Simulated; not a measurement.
# MgSnNi2, HSE06 with spin-orbit coupling: a self-consistent calculation at fixed positions

Program: an electronic-structure code (development build), plane waves with its own PAW datasets. The cell matches entry 1522736 of the Crystallography Open Database, at 0.988 times its volume per atom.

## Input

Lengths are in Å, energies in eV and positions fractional. Keys for the starting density, mixing and convergence are left out.

```yaml
crystal:
  lattice:
    - [0.0, 3.036416, 3.036416]
    - [3.036416, 0.0, 3.036416]
    - [3.036416, 3.036416, 0.0]
  atoms:
    - { symbol: Mg, position: [0.5, 0.5, 0.5] }
    - { symbol: Sn, position: [0.0, 0.0, 0.0] }
    - { symbol: Ni, position: [0.25, 0.25, 0.25], spin: 2, spin_axis: [0.70711, 0.70711, 0.0] }
    - { symbol: Ni, position: [0.75, 0.75, 0.75], spin: 2, spin_axis: [0.70711, 0.70711, 0.0] }
kpoints:
  mp_grid: { grid: [3, 3, 3], shift: [0, 0, 0] }
magnetization:
  noncollinear: true
  spin_orbit: true
scf:
  occupations: { method: methfessel_paxton, width: 0.0146 }
hamiltonian:
  pseudopotentials: { kind: paw_fr }
  xc: hse06
basis:
  ecutwfc: 420
```

## Result

The hybrid ran on the mesh above. Its free energy and density were then corrected to a 5×5×5 mesh, by adding the change that a PBE run showed between the two meshes.

- Free energy: -19626.9125 eV per cell, -4906.7281 eV per atom (its zero depends on the PAW datasets)
- Valence electrons: 60
- Spin: spinor wavefunctions
- Total spin moment of the cell: about (0.1, 0.1, 0.0) μB

Electrons near each atom are the smooth valence density's integral over a sphere (radii in Å: Mg 1.40, Sn 1.40, Ni 1.38). The spheres may overlap, only waves up to 11 Å⁻¹ are summed, and the values aren't ionic charges. The spin moments are the program's own, under a smooth weight round each atom that overlaps its neighbours', so an atom can show some of a neighbour's spin and they needn't add up to the total.

| Atom | Electrons | Spin moment (x, y, z), μB |
|---|---|---|
| Mg 1 | 9.37 | -0.01, -0.01, 0.00 |
| Sn 2 | 12.58 | 0.01, 0.01, 0.00 |
| Ni 3 | 17.79 | 0.22, 0.22, 0.00 |
| Ni 4 | 17.79 | 0.22, 0.22, 0.00 |

Long-wave Fourier components of the smooth valence density, as its integral over the cell times exp(-iG·r), in electrons:

| h k l | d, Å | Re | Im |
|---|---|---|---|
| 0 0 1 | 3.506 | 1.61 | 0.00 |
| 0 1 0 | 3.506 | 1.61 | 0.00 |
| 1 0 0 | 3.506 | 1.61 | 0.00 |
| 1 1 1 | 3.506 | 1.61 | 0.00 |
| 0 1 1 | 3.036 | -12.2 | 0.00 |
| 1 0 1 | 3.036 | -12.2 | 0.00 |
| 1 1 0 | 3.036 | -12.2 | 0.00 |
| 0 1 -1 | 2.147 | 33.9 | 0.00 |
| 1 0 -1 | 2.147 | 33.9 | 0.00 |
| 1 1 2 | 2.147 | 33.9 | 0.00 |
| 1 2 1 | 2.147 | 33.9 | 0.00 |
| 1 -1 0 | 2.147 | 33.9 | 0.00 |
| 2 1 1 | 2.147 | 33.9 | 0.00 |
| 0 1 2 | 1.831 | -0.82 | 0.00 |

This state isn't known to be the ground state.
